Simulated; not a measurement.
# LaRh3, a composed functional: a self-consistent calculation at fixed positions

Program: an electronic-structure code (development build), plane waves with its own PAW datasets. The cell is a known structure type with other elements put in, at an estimated volume. It was generated, and needn't be a real material.

## Input

Lengths are in Å, energies in eV and positions fractional. Keys for the starting density, mixing and convergence are left out.

```yaml
crystal:
  lattice:
    - [3.941718, 0.0, 0.0]
    - [0.0, 3.941718, 0.0]
    - [0.0, 0.0, 3.941718]
  atoms:
    - { symbol: La, position: [0.0, 0.0, 0.0] }
    - { symbol: Rh, position: [0.0, 0.5, 0.5] }
    - { symbol: Rh, position: [0.5, 0.0, 0.5] }
    - { symbol: Rh, position: [0.5, 0.5, 0.0] }
kpoints:
  mp_grid: { grid: [5, 5, 5], shift: [0.0, 0.0, 0.0] }
magnetization:
  spin_polarized: false
scf:
  occupations: { method: fermi_dirac }
  lower_state_search: "off"
hamiltonian:
  pseudopotentials: { kind: paw }
  xc: { exchange: r2scan, correlation: pbe }
basis:
  ecutwfc: 500
```

## Result

- Free energy: -25509.2776 eV per cell, -6377.3194 eV per atom (its zero depends on the PAW datasets)
- Energy extrapolated to zero smearing: -25509.2247 eV per cell
- Valence electrons: 62
- k-points at the start of the run: 10
- Spin: not polarised

Electrons near each atom are the smooth valence density's integral over a sphere (radii in Å: La 1.40, Rh 1.40). The spheres may overlap, only waves up to 11 Å⁻¹ are summed, and the values aren't ionic charges.

| Atom | Electrons |
|---|---|
| La 1 | 8.83 |
| Rh 2 | 16.54 |
| Rh 3 | 16.54 |
| Rh 4 | 16.54 |

Long-wave Fourier components of the smooth valence density, as the integral over the cell of the density times exp(-iG·r), in electrons:

| h k l | d, Å | Re | Im |
|---|---|---|---|
| 0 0 1 | 3.942 | -6.91 | 0.00 |
| 0 1 0 | 3.942 | -6.91 | 0.00 |
| 1 0 0 | 3.942 | -6.91 | 0.00 |
| 0 1 1 | 2.787 | -6.55 | 0.00 |
| 0 1 -1 | 2.787 | -6.55 | 0.00 |
| 1 0 1 | 2.787 | -6.55 | 0.00 |
| 1 0 -1 | 2.787 | -6.55 | 0.00 |
| 1 1 0 | 2.787 | -6.55 | 0.00 |
| 1 -1 0 | 2.787 | -6.55 | 0.00 |
| 1 1 1 | 2.276 | 26.3 | 0.00 |
| 1 1 -1 | 2.276 | 26.3 | 0.00 |
| 1 -1 1 | 2.276 | 26.3 | 0.00 |
| 1 -1 -1 | 2.276 | 26.3 | 0.00 |
| 0 0 2 | 1.971 | 20.9 | 0.00 |

This state isn't known to be the ground state.
